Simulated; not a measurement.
# Ru9La3, PBE: a self-consistent calculation at fixed positions

Program: an electronic-structure code (development build), plane waves with its own PAW datasets. The cell is a known structure type with other elements put in, then strained and with its atoms displaced. It was generated, and needn't be a real material.

## Input

Lengths are in Å, energies in eV and positions fractional. Keys for the starting density, mixing and convergence are left out.

```yaml
crystal:
  lattice:
    - [5.660956, -0.028796, -0.058962]
    - [-2.855416, 4.916871, 0.073253]
    - [-2.937053, 1.732784, 9.58165]
  atoms:
    - { symbol: Ru, position: [0.549419, 0.459075, 0.210359] }
    - { symbol: Ru, position: [0.598199, 0.969252, 0.214082] }
    - { symbol: Ru, position: [0.089107, 0.403398, 0.238903] }
    - { symbol: Ru, position: [0.407376, 0.553104, 0.75983] }
    - { symbol: Ru, position: [0.880923, 0.509334, 0.780216] }
    - { symbol: Ru, position: [0.432943, 0.141567, 0.755848] }
    - { symbol: La, position: [0.205612, 0.889721, 0.443381] }
    - { symbol: La, position: [0.880294, 0.147709, 0.557719] }
    - { symbol: Ru, position: [0.330723, 0.728099, 0.996767] }
    - { symbol: Ru, position: [0.697938, 0.34944, 0.98027] }
    - { symbol: Ru, position: [0.508424, 0.520528, 0.488361] }
    - { symbol: La, position: [0.958307, 0.011113, 0.959975] }
kpoints:
  mp_grid: { grid: [4, 4, 2], shift: [0.0, 0.5, 0.0] }
magnetization:
  spin_polarized: false
scf:
  occupations: { method: fermi_dirac }
  lower_state_search: "off"
hamiltonian:
  pseudopotentials: { kind: paw }
  xc: pbe
basis:
  ecutwfc: 420
```

## Result

- Free energy: -71654.0887 eV per cell, -5971.1741 eV per atom (its zero depends on the PAW datasets)
- Energy extrapolated to zero smearing: -71653.7759 eV per cell
- Valence electrons: 177
- k-points at the start of the run: 16
- Spin: not polarised

Electrons near each atom are the smooth valence density's integral over a sphere (radii in Å: Ru 1.40, La 1.40). The spheres may overlap, only waves up to 11 Å⁻¹ are summed, and the values aren't ionic charges.

| Atom | Electrons |
|---|---|
| Ru 1 | 14.86 |
| Ru 2 | 14.92 |
| Ru 3 | 14.91 |
| Ru 4 | 15.00 |
| Ru 5 | 15.31 |
| Ru 6 | 15.25 |
| La 7 | 8.20 |
| La 8 | 8.22 |
| Ru 9 | 14.96 |
| Ru 10 | 15.25 |
| Ru 11 | 14.84 |
| La 12 | 8.19 |

Long-wave Fourier components of the smooth valence density, as its integral over the cell times exp(-iG·r), in electrons:

| h k l | d, Å | Re | Im |
|---|---|---|---|
| 0 0 1 | 9.535 | 18.8 | 4.13 |
| 1 -1 -1 | 4.873 | -43.7 | -1.59 |
| 0 1 0 | 4.817 | -33.0 | -10.9 |
| 1 0 0 | 4.804 | -34.6 | 2.43 |
| 0 0 2 | 4.768 | -18.5 | 2.65 |
| 0 1 1 | 4.662 | -0.71 | -4.46 |
| 1 0 -1 | 4.632 | -3.69 | 5.78 |
| 1 -1 0 | 4.617 | -9.15 | 3.78 |
| 1 -1 -2 | 4.106 | -8.84 | -0.50 |
| 1 0 1 | 4.014 | 1.10 | 7.00 |
| 0 1 -1 | 4.010 | -3.51 | 5.32 |
| 0 1 2 | 3.755 | 9.44 | 10.9 |
| 1 0 -2 | 3.730 | 3.93 | -5.31 |
| 1 -1 1 | 3.683 | -0.81 | -3.16 |

This state isn't known to be the ground state.
